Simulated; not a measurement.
# Bi4La2Au2, r2SCAN: a self-consistent calculation at fixed positions

Program: an electronic-structure code (development build), plane waves with its own PAW datasets. The cell is strained, with displaced atoms. It was generated, and needn't be a real material.

## Input

Lengths are in Å, energies in eV and positions fractional. Keys for the starting density, mixing and convergence are left out.

```yaml
crystal:
  lattice:
    - [4.637559, -0.018881, -0.021315]
    - [-0.018881, 4.593435, 0.056891]
    - [-0.04581, 0.122274, 9.612296]
  atoms:
    - { symbol: Bi, position: [0.259826, 0.249811, 0.831621] }
    - { symbol: Bi, position: [0.769027, 0.761842, 0.176867] }
    - { symbol: La, position: [0.752206, 0.756406, 0.763041] }
    - { symbol: La, position: [0.240936, 0.255992, 0.232471] }
    - { symbol: Bi, position: [0.743277, 0.249679, 0.481443] }
    - { symbol: Bi, position: [0.25242, 0.750365, 0.502678] }
    - { symbol: Au, position: [0.728378, 0.24993, 0.015029] }
    - { symbol: Au, position: [0.223259, 0.773386, 0.994331] }
kpoints:
  mp_grid: { grid: [4, 4, 2], shift: [0.0, 0.5, 0.5] }
magnetization:
  spin_polarized: false
scf:
  occupations: { method: fermi_dirac }
  lower_state_search: "off"
hamiltonian:
  pseudopotentials: { kind: paw }
  xc: r2scan
basis:
  ecutwfc: 500
```

## Result

- Free energy: -88505.4091 eV per cell, -11063.1761 eV per atom (its zero depends on the PAW datasets)
- Energy extrapolated to zero smearing: -88505.3631 eV per cell
- Valence electrons: 120
- k-points at the start of the run: 16
- Spin: not polarised

Electrons near each atom are the smooth valence density's integral over a sphere (radii in Å: Bi 1.40, La 1.40, Au 1.40). The spheres may overlap, only waves up to 11 Å⁻¹ are summed, and the values aren't ionic charges.

| Atom | Electrons |
|---|---|
| Bi 1 | 13.06 |
| Bi 2 | 13.06 |
| La 3 | 8.23 |
| La 4 | 8.28 |
| Bi 5 | 12.93 |
| Bi 6 | 12.92 |
| Au 7 | 18.05 |
| Au 8 | 18.06 |

Long-wave Fourier components of the smooth valence density, as its integral over the cell times exp(-iG·r), in electrons:

| h k l | d, Å | Re | Im |
|---|---|---|---|
| 0 0 1 | 9.610 | 23.1 | -2.78 |
| 0 0 2 | 4.805 | 26.6 | 0.71 |
| 1 0 0 | 4.637 | 0.98 | -0.02 |
| 0 1 0 | 4.592 | 3.15 | -0.24 |
| 1 0 -1 | 4.192 | -8.08 | 1.04 |
| 0 1 1 | 4.184 | 5.36 | -0.99 |
| 1 0 1 | 4.162 | 10.8 | -2.22 |
| 0 1 -1 | 4.104 | -0.55 | -0.71 |
| 0 1 2 | 3.362 | 13.3 | -0.82 |
| 1 0 -2 | 3.352 | -14.4 | -0.22 |
| 1 0 2 | 3.321 | 12.8 | -2.08 |
| 0 1 -2 | 3.279 | -10.0 | -0.18 |
| 1 -1 0 | 3.276 | -15.6 | -6.26 |
| 1 1 0 | 3.250 | 16.3 | 4.54 |

This state isn't known to be the ground state.
